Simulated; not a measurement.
# NaScO2, r2SCAN: a self-consistent calculation at fixed positions

Program: an electronic-structure code (development build), plane waves with its own PAW datasets. The cell is strained, with displaced atoms. It was generated, and needn't be a real material.

## Input

Lengths are in Å, energies in eV and positions fractional. Keys for the starting density, mixing and convergence are left out.

```yaml
crystal:
  lattice:
    - [3.250623, -0.039335, 0.033507]
    - [-1.659377, 2.790248, -0.007277]
    - [0.080108, -1.828305, 5.479597]
  atoms:
    - { symbol: Na, position: [0.502348, 0.987207, 0.501918] }
    - { symbol: Sc, position: [0.003003, 0.000527, 0.003874] }
    - { symbol: O, position: [0.272669, 0.531146, 0.791559] }
    - { symbol: O, position: [0.749924, 0.483519, 0.20679] }
kpoints:
  mp_grid: { grid: [7, 7, 4], shift: [0.5, 0.5, 0.5] }
magnetization:
  spin_polarized: false
scf:
  occupations: { method: fermi_dirac, width: 0.0282 }
  lower_state_search: "off"
hamiltonian:
  pseudopotentials: { kind: paw }
  xc: r2scan
basis:
  ecutwfc: 500
```

## Result

- Free energy: -4773.5247 eV per cell, -1193.3812 eV per atom (its zero depends on the PAW datasets)
- Energy extrapolated to zero smearing: -4773.5247 eV per cell
- Valence electrons: 32
- k-points at the start of the run: 98
- Spin: not polarised

Electrons near each atom are the smooth valence density's integral over a sphere (radii in Å: Na 1.40, Sc 1.40, O 0.95). The spheres may overlap, only waves up to 11 Å⁻¹ are summed, and the values aren't ionic charges.

| Atom | Electrons |
|---|---|
| Na 1 | 8.41 |
| Sc 2 | 9.81 |
| O 3 | 5.71 |
| O 4 | 5.72 |

Long-wave Fourier components of the smooth valence density, as the integral over the cell of the density times exp(-iG·r), in electrons:

| h k l | d, Å | Re | Im |
|---|---|---|---|
| 0 0 1 | 5.485 | 3.88 | -0.09 |
| 1 -1 0 | 2.785 | -1.27 | 0.54 |
| 1 0 0 | 2.744 | -1.27 | 0.03 |
| 0 0 2 | 2.743 | 4.83 | -0.52 |
| 0 1 -1 | 2.728 | -1.65 | -0.42 |
| 1 -1 1 | 2.691 | 3.68 | -0.75 |
| 0 1 0 | 2.631 | 3.65 | 0.87 |
| 1 0 -1 | 2.611 | 3.75 | 0.63 |
| 1 0 1 | 2.323 | 17.8 | -0.83 |
| 1 -1 -1 | 2.318 | 17.7 | -0.65 |
| 0 1 -2 | 2.290 | 17.4 | 0.44 |
| 1 -1 2 | 2.163 | -4.07 | 0.43 |
| 0 1 1 | 2.127 | -3.82 | -0.39 |
| 1 0 -2 | 2.099 | -4.07 | 0.31 |

This state isn't known to be the ground state.
